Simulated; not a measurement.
# SnSe4K2Hg, a composed functional: a self-consistent calculation at fixed positions

Program: an electronic-structure code (development build), plane waves with its own PAW datasets. The cell is a crystal's, with a point defect. It was generated, and needn't be a real material.

## Input

Lengths are in Å, energies in eV and positions fractional. Keys for the starting density, mixing and convergence are left out.

```yaml
crystal:
  lattice:
    - [-4.008815, 3.935731, 3.506706]
    - [3.87887, -3.89451, 3.307995]
    - [4.027716, 3.913411, -3.458852]
  atoms:
    - { symbol: Sn, position: [0.505878, 0.512057, 0.981815] }
    - { symbol: Se, position: [0.98684, 0.000368, 0.007387] }
    - { symbol: K, position: [0.500042, 0.980145, 0.485033] }
    - { symbol: K, position: [0.006181, 0.4968, 0.49392] }
    - { symbol: Hg, position: [0.556041, 0.563269, 0.640398] }
    - { symbol: Se, position: [0.427764, 0.078293, 0.982308] }
    - { symbol: Se, position: [0.921824, 0.897805, 0.338101] }
    - { symbol: Se, position: [0.069208, 0.422636, 0.966987] }
kpoints:
  mp_grid: { grid: [4, 4, 3], shift: [0.5, 0.5, 0.5] }
magnetization:
  spin_polarized: false
scf:
  occupations: { method: fermi_dirac, width: 0.0422 }
  lower_state_search: "off"
hamiltonian:
  pseudopotentials: { kind: paw }
  xc: { exchange: r2scan, correlation: pbe }
total_charge: 1
basis:
  ecutwfc: 500
```

## Result

- Free energy: -44870.4374 eV per cell, -5608.8047 eV per atom (its zero depends on the PAW datasets)
- Energy extrapolated to zero smearing: -44870.4266 eV per cell
- Valence electrons: 115
- k-points at the start of the run: 24
- Spin: not polarised

Electrons near each atom are the smooth valence density's integral over a sphere (radii in Å: Sn 1.40, Se 1.40, K 1.40, Hg 1.40). The spheres may overlap, only waves up to 11 Å⁻¹ are summed, and the values aren't ionic charges.

| Atom | Electrons |
|---|---|
| Sn 1 | 12.32 |
| Se 2 | 14.87 |
| K 3 | 7.82 |
| K 4 | 7.85 |
| Hg 5 | 18.69 |
| Se 6 | 14.91 |
| Se 7 | 15.01 |
| Se 8 | 14.92 |

Long-wave Fourier components of the smooth valence density, as its integral over the cell times exp(-iG·r), in electrons:

| h k l | d, Å | Re | Im |
|---|---|---|---|
| 0 0 1 | 5.583 | 20.5 | 5.40 |
| 1 -1 0 | 5.554 | 25.2 | 1.40 |
| 1 0 -1 | 5.259 | 3.01 | 5.87 |
| 1 0 0 | 5.176 | -0.90 | 1.62 |
| 0 1 -1 | 5.113 | 2.81 | 3.56 |
| 0 1 0 | 5.064 | -1.78 | 3.21 |
| 1 -1 -1 | 3.951 | 6.49 | 0.57 |
| 1 -1 1 | 3.924 | 0.46 | 0.48 |
| 1 1 -1 | 3.405 | -17.1 | -0.36 |
| 2 -1 -1 | 3.180 | 7.94 | 40.2 |
| 1 0 -2 | 3.176 | -2.27 | -30.6 |
| 2 -1 0 | 3.154 | 0.08 | 31.5 |
| 0 1 -2 | 3.136 | -0.14 | -28.4 |
| 1 0 1 | 3.121 | 7.65 | -31.5 |

This state isn't known to be the ground state.
